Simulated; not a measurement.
# Ho2In2Ag4, PBE +U: a self-consistent calculation at fixed positions

Program: an electronic-structure code (development build), plane waves with its own PAW datasets. The cell is strained, with displaced atoms. It was generated, and needn't be a real material.

## Input

Lengths are in Å, energies in eV and positions fractional. Keys for the starting density, mixing and convergence are left out.

```yaml
crystal:
  lattice:
    - [-6.742384, 3.485117, 4.010722]
    - [3.222941, 0.190572, 3.523648]
    - [3.435912, 3.636956, -0.022399]
  atoms:
    - { symbol: Ho, position: [0.996456, 0.996276, 0.008845], spin: 4.0 }
    - { symbol: Ho, position: [0.49924, 0.494577, 0.511226], spin: -4.0 }
    - { symbol: In, position: [0.257296, 0.767249, 0.740785] }
    - { symbol: In, position: [0.756407, 0.255714, 0.249459] }
    - { symbol: Ag, position: [0.116492, 0.368295, 0.371076] }
    - { symbol: Ag, position: [0.634077, 0.881637, 0.852909] }
    - { symbol: Ag, position: [0.369973, 0.135583, 0.105919] }
    - { symbol: Ag, position: [0.873228, 0.625964, 0.627573] }
kpoints:
  mp_grid: { grid: [2, 4, 4], shift: [0.5, 0.5, 0.0] }
magnetization:
  spin_polarized: true
scf:
  occupations: { method: fermi_dirac }
hamiltonian:
  pseudopotentials: { kind: paw }
  xc: pbe
  hubbard:
    projectors: all-electron-ortho-atomic
    sites: [{ species: Ho, l: f, u_eff: 6.57 }]
basis:
  ecutwfc: 420
```

## Result

- Free energy: -64197.6381 eV per cell, -8024.7048 eV per atom (its zero depends on the PAW datasets)
- Energy extrapolated to zero smearing: -64197.5838 eV per cell
- Valence electrons: 144
- k-points at the start of the run: 16
- Spin: collinear
- Total spin moment of the cell: about 0.0 μB

Electrons near each atom are the smooth valence density's integral over a sphere (radii in Å: Ho 1.40, In 1.40, Ag 1.40). The spheres may overlap, only waves up to 11 Å⁻¹ are summed, and the values aren't ionic charges. The spin moments are the program's own, from other spheres that don't overlap.

| Atom | Electrons | Spin moment, μB |
|---|---|---|
| Ho 1 | 18.76 | 4.05 |
| Ho 2 | 18.73 | -4.05 |
| In 3 | 11.46 | 0.00 |
| In 4 | 11.48 | 0.00 |
| Ag 5 | 18.12 | 0.00 |
| Ag 6 | 18.12 | 0.00 |
| Ag 7 | 18.11 | 0.00 |
| Ag 8 | 18.12 | 0.00 |

Long-wave Fourier components of the smooth valence density, as its integral over the cell times exp(-iG·r), in electrons:

| h k l | d, Å | Re | Im |
|---|---|---|---|
| 1 0 0 | 8.306 | 1.60 | 1.48 |
| 0 0 1 | 4.285 | -0.44 | 2.91 |
| 0 1 0 | 4.162 | 0.93 | -1.75 |
| 2 0 0 | 4.153 | 11.7 | 2.67 |
| 1 0 -1 | 4.143 | 14.6 | 3.64 |
| 0 1 1 | 4.093 | 11.0 | -0.41 |
| 1 -1 -1 | 4.077 | 0.67 | -2.00 |
| 1 -1 0 | 3.810 | 14.3 | -0.93 |
| 1 1 0 | 3.638 | -9.38 | -0.26 |
| 1 0 1 | 3.543 | -9.12 | -5.99 |
| 1 1 1 | 3.367 | -1.52 | 0.06 |
| 2 -1 -1 | 3.340 | -9.02 | 2.60 |
| 2 0 -1 | 3.314 | -1.47 | 4.57 |
| 2 -1 0 | 3.028 | -2.52 | 0.88 |

This state isn't known to be the ground state. An open f shell has many self-consistent states, and a run often ends in a higher one.
